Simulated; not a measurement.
# Bi2Fe2O6, r2SCAN: a self-consistent calculation at fixed positions

Program: an electronic-structure code (development build), plane waves with its own PAW datasets. The cell is a slab in vacuum. It was generated, and needn't be a real material.

## Input

Lengths are in Å, energies in eV and positions fractional. Keys for the starting density, mixing and convergence are left out.

```yaml
crystal:
  lattice:
    - [5.704727, 0.0, 0.0]
    - [0.096365, 5.657496, 0.0]
    - [0.0, 0.0, 12.321156]
  atoms:
    - { symbol: Bi, position: [0.591781, 0.378941, 0.274206] }
    - { symbol: Bi, position: [0.065313, 0.86529, 0.273777] }
    - { symbol: Fe, position: [0.528667, 0.928624, 0.087726] }
    - { symbol: Fe, position: [0.069133, 0.46348, 0.092098] }
    - { symbol: O, position: [0.487434, 0.866202, 0.239239] }
    - { symbol: O, position: [0.797251, 0.675168, 0.054821] }
    - { symbol: O, position: [0.720543, 0.214388, 0.093084] }
    - { symbol: O, position: [0.192608, 0.167602, 0.081012] }
    - { symbol: O, position: [0.977536, 0.471439, 0.240192] }
    - { symbol: O, position: [0.313308, 0.663324, 0.062414] }
kpoints:
  mp_grid: { grid: [3, 3, 1], shift: [0.5, 0.5, 0.0] }
magnetization:
  spin_polarized: false
scf:
  occupations: { method: fermi_dirac }
  lower_state_search: "off"
hamiltonian:
  pseudopotentials: { kind: paw }
  xc: r2scan
basis:
  ecutwfc: 500
```

## Result

- Free energy: -37190.9908 eV per cell, -3719.0991 eV per atom (its zero depends on the PAW datasets)
- Energy extrapolated to zero smearing: -37190.8281 eV per cell
- Valence electrons: 98
- k-points at the start of the run: 5
- Spin: not polarised

Electrons near each atom are the smooth valence density's integral over a sphere (radii in Å: Bi 1.40, Fe 1.40, O 0.95). The spheres may overlap, only waves up to 11 Å⁻¹ are summed, and the values aren't ionic charges.

| Atom | Electrons |
|---|---|
| Bi 1 | 12.49 |
| Bi 2 | 12.49 |
| Fe 3 | 15.65 |
| Fe 4 | 16.29 |
| O 5 | 5.50 |
| O 6 | 5.44 |
| O 7 | 5.43 |
| O 8 | 5.48 |
| O 9 | 5.59 |
| O 10 | 5.52 |

Long-wave Fourier components of the smooth valence density, as its integral over the cell times exp(-iG·r), in electrons:

| h k l | d, Å | Re | Im |
|---|---|---|---|
| 0 0 1 | 12.321 | 44.2 | -67.0 |
| 0 0 2 | 6.161 | -9.02 | -37.8 |
| 1 0 0 | 5.704 | 0.24 | -0.80 |
| 0 1 0 | 5.657 | -4.95 | 6.31 |
| 1 0 1 | 5.176 | -0.36 | -3.36 |
| 1 0 -1 | 5.176 | -1.26 | -2.04 |
| 0 1 1 | 5.141 | 1.13 | 6.07 |
| 0 1 -1 | 5.141 | -5.61 | -0.20 |
| 1 0 2 | 4.185 | -4.42 | -2.29 |
| 1 0 -2 | 4.185 | 1.65 | -3.67 |
| 0 1 2 | 4.167 | 0.59 | 1.41 |
| 0 1 -2 | 4.167 | 0.33 | -0.91 |
| 0 0 3 | 4.107 | 7.62 | -16.6 |
| 1 1 0 | 4.051 | -12.4 | -2.43 |

This state isn't known to be the ground state.
